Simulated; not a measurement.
# Ir2H4S3, PBEsol +U: a self-consistent calculation at fixed positions

Program: an electronic-structure code (development build), plane waves with its own PAW datasets. The cell is a known structure type with other elements put in, at an estimated volume. It was generated, and needn't be a real material.

## Input

Lengths are in Å, energies in eV and positions fractional. Keys for the starting density, mixing and convergence are left out.

```yaml
crystal:
  lattice:
    - [0.0, 3.243176, 0.0]
    - [5.458328, -1.621588, 0.0]
    - [0.133406, 1.621588, -6.462108]
  atoms:
    - { symbol: Ir, position: [0.2874, 0.9347, 0.3599] }
    - { symbol: Ir, position: [0.7126, 0.0653, 0.6401] }
    - { symbol: H, position: [0.2943, 0.73032, 0.14172] }
    - { symbol: H, position: [0.7057, 0.26968, 0.85828] }
    - { symbol: S, position: [0.389, 0.5587, 0.7807] }
    - { symbol: S, position: [0.611, 0.4413, 0.2193] }
    - { symbol: S, position: [0.0, 0.0, 0.0] }
    - { symbol: H, position: [0.10692, 0.86064, 0.6468] }
    - { symbol: H, position: [0.89308, 0.13936, 0.3532] }
kpoints:
  mp_grid: { grid: [6, 4, 3], shift: [0.0, 0.0, 0.0] }
magnetization:
  spin_polarized: true
scf:
  occupations: { method: gaussian, width: 0.0738 }
hamiltonian:
  pseudopotentials: { kind: paw }
  xc: pbesol
  hubbard:
    projectors: all-electron-ortho-atomic
    sites:
      - { species: Ir, l: d, u_eff: 3.36 }
      - { species: S, l: p, u_eff: 0.0 }
    v: [{ species: [Ir, S], l: [d, p], v: 0.68, r_cut: 3.422 }]
basis:
  ecutwfc: 420
```

## Result

- Free energy: -26302.6214 eV per cell, -2922.5135 eV per atom (its zero depends on the PAW datasets)
- Energy extrapolated to zero smearing: -26302.6146 eV per cell
- Valence electrons: 56
- k-points at the start of the run: 38
- Spin: collinear
- Total spin moment of the cell: about 0.8 μB

Electrons near each atom are the smooth valence density's integral over a sphere (radii in Å: Ir 1.40, H 0.66, S 1.32). The spheres may overlap, only waves up to 11 Å⁻¹ are summed, and the values aren't ionic charges. The spin moments are the program's own, from other spheres that don't overlap.

| Atom | Electrons | Spin moment, μB |
|---|---|---|
| Ir 1 | 16.01 | 0.12 |
| Ir 2 | 16.01 | 0.12 |
| H 3 | 0.53 | 0.00 |
| H 4 | 0.53 | 0.00 |
| S 5 | 4.82 | 0.10 |
| S 6 | 4.82 | 0.10 |
| S 7 | 4.95 | 0.03 |
| H 8 | 0.58 | 0.00 |
| H 9 | 0.58 | 0.00 |

Long-wave Fourier components of the smooth valence density, as its integral over the cell times exp(-iG·r), in electrons:

| h k l | d, Å | Re | Im |
|---|---|---|---|
| 0 0 1 | 6.462 | -12.2 | 0.00 |
| 0 1 0 | 5.457 | 22.9 | 0.00 |
| 0 1 1 | 4.212 | -7.78 | 0.00 |
| 0 1 -1 | 4.128 | -18.3 | 0.00 |
| 0 0 2 | 3.231 | -6.79 | 0.00 |
| 1 0 1 | 3.027 | -8.12 | 0.00 |
| 1 -1 0 | 3.027 | -8.12 | 0.00 |
| 1 0 0 | 3.019 | -5.40 | 0.00 |
| 1 -1 1 | 3.019 | -5.40 | 0.00 |
| 0 1 2 | 2.806 | -3.41 | 0.00 |
| 0 1 -2 | 2.756 | 8.35 | 0.00 |
| 0 2 0 | 2.729 | 16.3 | 0.00 |
| 0 2 1 | 2.533 | 5.06 | 0.00 |
| 1 0 2 | 2.528 | 19.7 | 0.00 |

This state isn't known to be the ground state.
